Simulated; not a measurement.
# FeKS2O8, a composed functional: a self-consistent calculation at fixed positions

Program: an electronic-structure code (development build), plane waves with its own PAW datasets. The cell is strained, with displaced atoms. It was generated, and needn't be a real material.

## Input

Lengths are in Å, energies in eV and positions fractional. Keys for the starting density, mixing and convergence are left out.

```yaml
crystal:
  lattice:
    - [4.08472, 2.593707, 0.007331]
    - [4.079387, -2.58527, -0.000654]
    - [0.667401, -0.011465, -7.855097]
  atoms:
    - { symbol: Fe, position: [0.997672, 0.987183, 0.995006] }
    - { symbol: K, position: [0.007904, 0.989884, 0.493088] }
    - { symbol: S, position: [0.358404, 0.363541, 0.798072] }
    - { symbol: S, position: [0.63899, 0.636996, 0.204788] }
    - { symbol: O, position: [0.232833, 0.245134, 0.944818] }
    - { symbol: O, position: [0.776872, 0.741861, 0.057952] }
    - { symbol: O, position: [0.316602, 0.30637, 0.626365] }
    - { symbol: O, position: [0.696831, 0.691845, 0.376887] }
    - { symbol: O, position: [0.710887, 0.227532, 0.817874] }
    - { symbol: O, position: [0.742348, 0.330563, 0.172524] }
    - { symbol: O, position: [0.298801, 0.758861, 0.180847] }
    - { symbol: O, position: [0.239176, 0.694526, 0.824964] }
kpoints:
  mp_grid: { grid: [4, 4, 3], shift: [0.5, 0.5, 0.0] }
magnetization:
  spin_polarized: false
scf:
  occupations: { method: fermi_dirac }
  lower_state_search: "off"
hamiltonian:
  pseudopotentials: { kind: paw }
  xc: { exchange: rpbe, correlation: none }
basis:
  ecutwfc: 420
```

## Result

- Free energy: -12238.2171 eV per cell, -1019.8514 eV per atom (its zero depends on the PAW datasets)
- Energy extrapolated to zero smearing: -12238.1169 eV per cell
- Valence electrons: 85
- k-points at the start of the run: 24
- Spin: not polarised

Electrons near each atom are the smooth valence density's integral over a sphere (radii in Å: Fe 1.40, K 1.40, S 1.32, O 0.95). The spheres may overlap, only waves up to 11 Å⁻¹ are summed, and the values aren't ionic charges.

| Atom | Electrons |
|---|---|
| Fe 1 | 15.93 |
| K 2 | 7.82 |
| S 3 | 10.01 |
| S 4 | 10.62 |
| O 5 | 5.98 |
| O 6 | 6.00 |
| O 7 | 5.94 |
| O 8 | 5.91 |
| O 9 | 5.86 |
| O 10 | 6.11 |
| O 11 | 5.92 |
| O 12 | 5.98 |

Long-wave Fourier components of the smooth valence density, as its integral over the cell times exp(-iG·r), in electrons:

| h k l | d, Å | Re | Im |
|---|---|---|---|
| 0 0 1 | 7.856 | 22.6 | 0.12 |
| 1 0 0 | 4.373 | 9.92 | 0.08 |
| 0 1 0 | 4.364 | 7.80 | 1.86 |
| 1 1 0 | 4.068 | 19.0 | 1.37 |
| 0 0 2 | 3.928 | 8.64 | 1.13 |
| 0 1 1 | 3.894 | 22.1 | 1.98 |
| 1 0 1 | 3.892 | 23.1 | 0.81 |
| 1 0 -1 | 3.754 | -6.49 | -0.29 |
| 1 1 1 | 3.743 | -7.01 | 1.19 |
| 0 1 -1 | 3.740 | -9.30 | -0.69 |
| 1 1 -1 | 3.494 | 26.2 | 0.45 |
| 0 1 2 | 2.991 | 19.2 | 3.18 |
| 1 0 2 | 2.986 | 21.0 | 1.86 |
| 1 1 2 | 2.952 | -1.36 | 1.84 |

This state isn't known to be the ground state.
